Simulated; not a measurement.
# S4Cs2Pd3, PBE with spin-orbit coupling: a self-consistent calculation at fixed positions

Program: an electronic-structure code (development build), plane waves with its own PAW datasets. The cell is strained, with displaced atoms. It was generated, and needn't be a real material.

## Input

Lengths are in Å, energies in eV and positions fractional. Keys for the starting density, mixing and convergence are left out.

```yaml
crystal:
  lattice:
    - [3.285865, 0.009168, 5.480956]
    - [3.275554, -6.579339, -0.005241]
    - [3.11392, -0.076895, -5.377801]
  atoms:
    - { symbol: S, position: [0.561746, 0.22377, 0.203383] }
    - { symbol: S, position: [0.212649, 0.193698, 0.584841] }
    - { symbol: S, position: [0.440145, 0.768451, 0.768035] }
    - { symbol: S, position: [0.776557, 0.7679, 0.430176] }
    - { symbol: Cs, position: [0.160948, 0.678833, 0.161907] }
    - { symbol: Cs, position: [0.82983, 0.312897, 0.840764] }
    - { symbol: Pd, position: [0.493192, 0.984681, 0.485477] }
    - { symbol: Pd, position: [0.004134, 0.969775, 0.543604] }
    - { symbol: Pd, position: [0.489582, 0.028255, 0.953283] }
kpoints:
  mp_grid: { grid: [4, 3, 4], shift: [0.5, 0.0, 0.5] }
magnetization:
  noncollinear: true
  spin_orbit: true
scf:
  occupations: { method: fermi_dirac }
hamiltonian:
  pseudopotentials: { kind: paw_fr }
  xc: pbe
basis:
  ecutwfc: 420
```

## Result

- Free energy: -35887.7430 eV per cell, -3987.5270 eV per atom (its zero depends on the PAW datasets)
- Energy extrapolated to zero smearing: -35887.7415 eV per cell
- Valence electrons: 96
- k-points at the start of the run: 24
- Spin: spinor wavefunctions, with every site's spin moment under 0.01 μB

Electrons near each atom are the smooth valence density's integral over a sphere (radii in Å: S 1.32, Cs 1.40, Pd 1.40). The spheres may overlap, only waves up to 11 Å⁻¹ are summed, and the values aren't ionic charges.

| Atom | Electrons |
|---|---|
| S 1 | 5.39 |
| S 2 | 6.08 |
| S 3 | 5.48 |
| S 4 | 5.44 |
| Cs 5 | 6.70 |
| Cs 6 | 6.70 |
| Pd 7 | 17.46 |
| Pd 8 | 17.58 |
| Pd 9 | 17.94 |

Long-wave Fourier components of the smooth valence density, as the integral over the cell of the density times exp(-iG·r), in electrons:

| h k l | d, Å | Re | Im |
|---|---|---|---|
| 0 1 0 | 6.544 | 46.3 | 1.96 |
| 1 0 -1 | 5.427 | -13.6 | -0.64 |
| 1 1 0 | 5.161 | -14.4 | 1.24 |
| 1 0 0 | 5.120 | -15.9 | -1.73 |
| 0 1 1 | 5.069 | -14.8 | -0.52 |
| 0 0 1 | 4.970 | -15.2 | 7.57 |
| 1 -1 -1 | 4.213 | -19.7 | -2.63 |
| 1 1 -1 | 4.142 | -17.5 | 1.49 |
| 1 2 0 | 3.457 | -17.6 | 3.73 |
| 0 2 1 | 3.449 | -16.4 | -5.23 |
| 1 -1 0 | 3.421 | -16.9 | -5.66 |
| 0 1 -1 | 3.357 | -17.7 | -12.8 |
| 0 2 0 | 3.272 | 19.6 | 0.82 |
| 1 1 1 | 3.198 | 5.93 | 3.49 |

This state isn't known to be the ground state.
